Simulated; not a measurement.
# Pd2Si2Nd, PBEsol: a self-consistent calculation at fixed positions

Program: an electronic-structure code (development build), plane waves with its own PAW datasets. The cell is a known structure type with other elements put in, at an estimated volume. It was generated, and needn't be a real material.

## Input

Lengths are in Å, energies in eV and positions fractional. Keys for the starting density, mixing and convergence are left out.

```yaml
crystal:
  lattice:
    - [0.0, 4.195382, 0.0]
    - [4.195382, 0.0, 0.0]
    - [2.097691, 2.097691, -4.984467]
  atoms:
    - { symbol: Pd, position: [0.75, 0.25, 0.5] }
    - { symbol: Pd, position: [0.25, 0.75, 0.5] }
    - { symbol: Si, position: [0.39, 0.39, 0.22] }
    - { symbol: Si, position: [0.61, 0.61, 0.78] }
    - { symbol: Nd, position: [0.0, 0.0, 0.0] }
kpoints:
  mp_grid: { grid: [5, 5, 4], shift: [0.0, 0.0, 0.5] }
magnetization:
  spin_polarized: false
scf:
  occupations: { method: fermi_dirac, width: 0.0196 }
  lower_state_search: "off"
hamiltonian:
  pseudopotentials: { kind: paw }
  xc: pbesol
basis:
  ecutwfc: 420
```

## Result

- Free energy: -22294.8383 eV per cell, -4458.9677 eV per atom (its zero depends on the PAW datasets)
- Energy extrapolated to zero smearing: -22294.8134 eV per cell
- Valence electrons: 58
- k-points at the start of the run: 30
- Spin: not polarised

Electrons near each atom are the smooth valence density's integral over a sphere (radii in Å: Pd 1.40, Si 1.40, Nd 1.40). The spheres may overlap, only waves up to 11 Å⁻¹ are summed, and the values aren't ionic charges.

| Atom | Electrons |
|---|---|
| Pd 1 | 17.45 |
| Pd 2 | 17.45 |
| Si 3 | 3.68 |
| Si 4 | 3.68 |
| Nd 5 | 11.51 |

Long-wave Fourier components of the smooth valence density, as its integral over the cell times exp(-iG·r), in electrons:

| h k l | d, Å | Re | Im |
|---|---|---|---|
| 0 0 1 | 4.984 | -19.2 | 0.00 |
| 0 1 0 | 3.867 | 5.64 | 0.00 |
| 0 1 1 | 3.867 | 5.64 | 0.00 |
| 1 0 0 | 3.867 | 5.64 | 0.00 |
| 1 0 1 | 3.867 | 5.64 | 0.00 |
| 1 1 1 | 2.967 | -14.6 | 0.00 |
| 1 -1 0 | 2.967 | -14.6 | 0.00 |
| 0 1 2 | 2.605 | 5.85 | 0.00 |
| 0 1 -1 | 2.605 | 5.85 | 0.00 |
| 1 0 2 | 2.605 | 5.85 | 0.00 |
| 1 0 -1 | 2.605 | 5.85 | 0.00 |
| 1 1 0 | 2.549 | 25.4 | 0.00 |
| 1 1 2 | 2.549 | 25.4 | 0.00 |
| 1 -1 1 | 2.549 | 25.4 | 0.00 |

This state isn't known to be the ground state.
